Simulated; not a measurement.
# S8La4Ca4, r2SCAN: a self-consistent calculation at fixed positions

Program: an electronic-structure code (development build), plane waves with its own PAW datasets. The cell is a known structure type with other elements put in, at an estimated volume. It was generated, and needn't be a real material.

## Input

Lengths are in Å, energies in eV and positions fractional. Keys for the starting density, mixing and convergence are left out.

```yaml
crystal:
  lattice:
    - [6.86907, 0.0, 0.0]
    - [0.0, 7.64275, 0.0]
    - [-0.957216, 0.0, 7.199863]
  atoms:
    - { symbol: S, position: [0.58664, 0.27418, 0.00057] }
    - { symbol: S, position: [0.41336, 0.77418, 0.49943] }
    - { symbol: S, position: [0.41336, 0.72582, 0.99943] }
    - { symbol: S, position: [0.58664, 0.22582, 0.50057] }
    - { symbol: La, position: [0.30828, 0.04995, 0.19935] }
    - { symbol: La, position: [0.69172, 0.54995, 0.30065] }
    - { symbol: La, position: [0.69172, 0.95005, 0.80065] }
    - { symbol: La, position: [0.30828, 0.45005, 0.69935] }
    - { symbol: S, position: [0.09587, 0.38951, 0.27735] }
    - { symbol: S, position: [0.90413, 0.88951, 0.22265] }
    - { symbol: S, position: [0.90413, 0.61049, 0.72265] }
    - { symbol: S, position: [0.09587, 0.11049, 0.77735] }
    - { symbol: Ca, position: [0.072, 0.6621, 0.0522] }
    - { symbol: Ca, position: [0.928, 0.1621, 0.4478] }
    - { symbol: Ca, position: [0.928, 0.3379, 0.9478] }
    - { symbol: Ca, position: [0.072, 0.8379, 0.5522] }
kpoints:
  mp_grid: { grid: [3, 3, 3], shift: [0.0, 0.5, 0.5] }
magnetization:
  spin_polarized: false
scf:
  occupations: { method: fermi_dirac, width: 0.0314 }
  lower_state_search: "off"
hamiltonian:
  pseudopotentials: { kind: paw }
  xc: r2scan
basis:
  ecutwfc: 500
```

## Result

- Free energy: -39620.7718 eV per cell, -2476.2982 eV per atom (its zero depends on the PAW datasets)
- Energy extrapolated to zero smearing: -39620.7651 eV per cell
- Valence electrons: 132
- k-points at the start of the run: 10
- Spin: not polarised

Electrons near each atom are the smooth valence density's integral over a sphere (radii in Å: S 1.32, La 1.40, Ca 1.40). The spheres may overlap, only waves up to 11 Å⁻¹ are summed, and the values aren't ionic charges.

| Atom | Electrons |
|---|---|
| S 1 | 5.43 |
| S 2 | 5.43 |
| S 3 | 5.43 |
| S 4 | 5.43 |
| La 5 | 8.15 |
| La 6 | 8.15 |
| La 7 | 8.15 |
| La 8 | 8.15 |
| S 9 | 5.52 |
| S 10 | 5.52 |
| S 11 | 5.52 |
| S 12 | 5.52 |
| Ca 13 | 8.88 |
| Ca 14 | 8.88 |
| Ca 15 | 8.88 |
| Ca 16 | 8.88 |

Long-wave Fourier components of the smooth valence density, as its integral over the cell times exp(-iG·r), in electrons:

| h k l | d, Å | Re | Im |
|---|---|---|---|
| 1 0 0 | 6.809 | 17.9 | 0.00 |
| 0 1 1 | 5.241 | -7.35 | 0.00 |
| 0 1 -1 | 5.241 | -7.35 | 0.00 |
| 1 1 0 | 5.084 | 6.08 | 0.00 |
| 1 -1 0 | 5.084 | -6.08 | 0.00 |
| 1 1 -1 | 4.360 | 0.57 | 0.00 |
| 1 -1 -1 | 4.360 | 0.57 | 0.00 |
| 1 1 1 | 3.973 | -22.4 | 0.00 |
| 1 -1 1 | 3.973 | -22.4 | 0.00 |
| 0 2 0 | 3.821 | -5.63 | 0.00 |
| 0 0 2 | 3.600 | 4.83 | 0.00 |
| 2 0 0 | 3.405 | 11.7 | 0.00 |
| 0 2 1 | 3.375 | -5.09 | 0.00 |
| 0 2 -1 | 3.375 | 5.09 | 0.00 |

This state isn't known to be the ground state.
